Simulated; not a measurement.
# Si2EuAg2, a composed functional: a self-consistent calculation at fixed positions

Program: an electronic-structure code (development build), plane waves with its own PAW datasets. The cell is a known structure type with other elements put in, at an estimated volume. It was generated, and needn't be a real material.

## Input

Lengths are in Å, energies in eV and positions fractional. Keys for the starting density, mixing and convergence are left out.

```yaml
crystal:
  lattice:
    - [0.0, 4.263619, 0.0]
    - [4.263619, 0.0, 0.0]
    - [2.131809, 2.131809, -5.466309]
  atoms:
    - { symbol: Si, position: [0.378, 0.378, 0.244] }
    - { symbol: Si, position: [0.622, 0.622, 0.756] }
    - { symbol: Eu, position: [0.0, 0.0, 0.0] }
    - { symbol: Ag, position: [0.75, 0.25, 0.5] }
    - { symbol: Ag, position: [0.25, 0.75, 0.5] }
kpoints:
  mp_grid: { grid: [5, 5, 4], shift: [0.0, 0.0, 0.0] }
magnetization:
  spin_polarized: false
scf:
  occupations: { method: fermi_dirac }
  lower_state_search: "off"
hamiltonian:
  pseudopotentials: { kind: paw }
  xc:
    exchange: { pbe: { weight: 1.0, kappa: 1.179, mu: 0.1175 } }
    correlation: { pbe: { weight: 1.0, beta: 0.0314 } }
basis:
  ecutwfc: 420
```

## Result

- Free energy: -24966.5567 eV per cell, -4993.3113 eV per atom (its zero depends on the PAW datasets)
- Energy extrapolated to zero smearing: -24966.1090 eV per cell
- Valence electrons: 63
- k-points at the start of the run: 33
- Spin: not polarised

Electrons near each atom are the smooth valence density's integral over a sphere (radii in Å: Si 1.40, Eu 1.40, Ag 1.40). The spheres may overlap, only waves up to 11 Å⁻¹ are summed, and the values aren't ionic charges.

| Atom | Electrons |
|---|---|
| Si 1 | 3.34 |
| Si 2 | 3.34 |
| Eu 3 | 14.68 |
| Ag 4 | 18.28 |
| Ag 5 | 18.28 |

Long-wave Fourier components of the smooth valence density, as the integral over the cell of the density times exp(-iG·r), in electrons:

| h k l | d, Å | Re | Im |
|---|---|---|---|
| 0 0 1 | 5.466 | -19.1 | 0.00 |
| 0 1 0 | 3.972 | 9.03 | 0.00 |
| 1 0 0 | 3.972 | 9.03 | 0.00 |
| 0 1 1 | 3.972 | 9.03 | 0.00 |
| 1 0 1 | 3.972 | 9.03 | 0.00 |
| 1 1 1 | 3.015 | -13.6 | 0.00 |
| 1 -1 0 | 3.015 | -13.6 | 0.00 |
| 0 1 2 | 2.770 | 9.98 | 0.00 |
| 0 1 -1 | 2.770 | 9.98 | 0.00 |
| 1 0 2 | 2.770 | 9.98 | 0.00 |
| 1 0 -1 | 2.770 | 9.98 | 0.00 |
| 0 0 2 | 2.733 | 30.6 | 0.00 |
| 1 1 0 | 2.640 | 31.2 | 0.00 |
| 1 1 2 | 2.640 | 31.2 | 0.00 |

This state isn't known to be the ground state. Spin polarisation was switched off, and a magnetic state may lie much lower.
